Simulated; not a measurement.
# Pb3Gd3Pt3, PBE: a self-consistent calculation at fixed positions

Program: an electronic-structure code (development build), plane waves with its own PAW datasets. The cell is a known structure type with other elements put in, at an estimated volume. It was generated, and needn't be a real material.

## Input

Lengths are in Å, energies in eV and positions fractional. Keys for the starting density, mixing and convergence are left out.

```yaml
crystal:
  lattice:
    - [7.98918377, 0.0, 0.0]
    - [-3.99459138, 6.91883893, 0.0]
    - [0.0, 0.0, 4.42782651]
  atoms:
    - { symbol: Pb, position: [0.7553, 0.0, 0.5] }
    - { symbol: Pb, position: [0.2447, 0.2447, 0.5] }
    - { symbol: Pb, position: [0.0, 0.7553, 0.5] }
    - { symbol: Gd, position: [0.41136, 0.0, 0.0], spin: 7.0 }
    - { symbol: Gd, position: [0.58864, 0.58864, 0.0], spin: 7.0 }
    - { symbol: Gd, position: [0.0, 0.41136, 0.0], spin: 7.0 }
    - { symbol: Pt, position: [0.0, 0.0, 0.0] }
    - { symbol: Pt, position: [0.3333, 0.6667, 0.5] }
    - { symbol: Pt, position: [0.6667, 0.3333, 0.5] }
kpoints:
  mp_grid: { grid: [3, 3, 4], shift: [0.0, 0.0, 0.5] }
magnetization:
  spin_polarized: true
scf:
  occupations: { method: fermi_dirac }
hamiltonian:
  pseudopotentials: { kind: paw }
  xc: pbe
basis:
  ecutwfc: 420
```

## Result

- Free energy: -101291.4686 eV per cell, -11254.6076 eV per atom (its zero depends on the PAW datasets)
- Energy extrapolated to zero smearing: -101291.3233 eV per cell
- Valence electrons: 150
- k-points at the start of the run: 8
- Spin: collinear
- Total spin moment of the cell: about 21.2 μB

Electrons near each atom are the smooth valence density's integral over a sphere (radii in Å: Pb 1.40, Gd 1.40, Pt 1.40). The spheres may overlap, only waves up to 11 Å⁻¹ are summed, and the values aren't ionic charges. The spin moments are the program's own, from other spheres that don't overlap.

| Atom | Electrons | Spin moment, μB |
|---|---|---|
| Pb 1 | 12.04 | -0.01 |
| Pb 2 | 12.04 | -0.01 |
| Pb 3 | 12.04 | -0.01 |
| Gd 4 | 15.56 | 6.92 |
| Gd 5 | 15.56 | 6.92 |
| Gd 6 | 15.56 | 6.92 |
| Pt 7 | 16.89 | -0.01 |
| Pt 8 | 16.82 | -0.01 |
| Pt 9 | 16.82 | -0.01 |

Long-wave Fourier components of the smooth valence density, as its integral over the cell times exp(-iG·r), in electrons:

| h k l | d, Å | Re | Im |
|---|---|---|---|
| 1 0 0 | 6.919 | 1.98 | 0.00 |
| 0 1 0 | 6.919 | 1.98 | 0.00 |
| 1 -1 0 | 6.919 | 1.97 | 0.00 |
| 0 0 1 | 4.428 | -4.62 | 0.00 |
| 1 1 0 | 3.995 | 15.6 | -6.41 |
| 2 -1 0 | 3.995 | 15.6 | 6.41 |
| 1 -2 0 | 3.995 | 15.6 | -6.41 |
| 0 1 1 | 3.729 | 7.67 | 0.00 |
| 0 1 -1 | 3.729 | 7.67 | 0.00 |
| 1 0 1 | 3.729 | 7.67 | 0.00 |
| 1 0 -1 | 3.729 | 7.67 | 0.00 |
| 1 -1 1 | 3.729 | 7.68 | 0.00 |
| 1 -1 -1 | 3.729 | 7.68 | 0.00 |
| 2 0 0 | 3.459 | 13.2 | 0.00 |

This state isn't known to be the ground state.
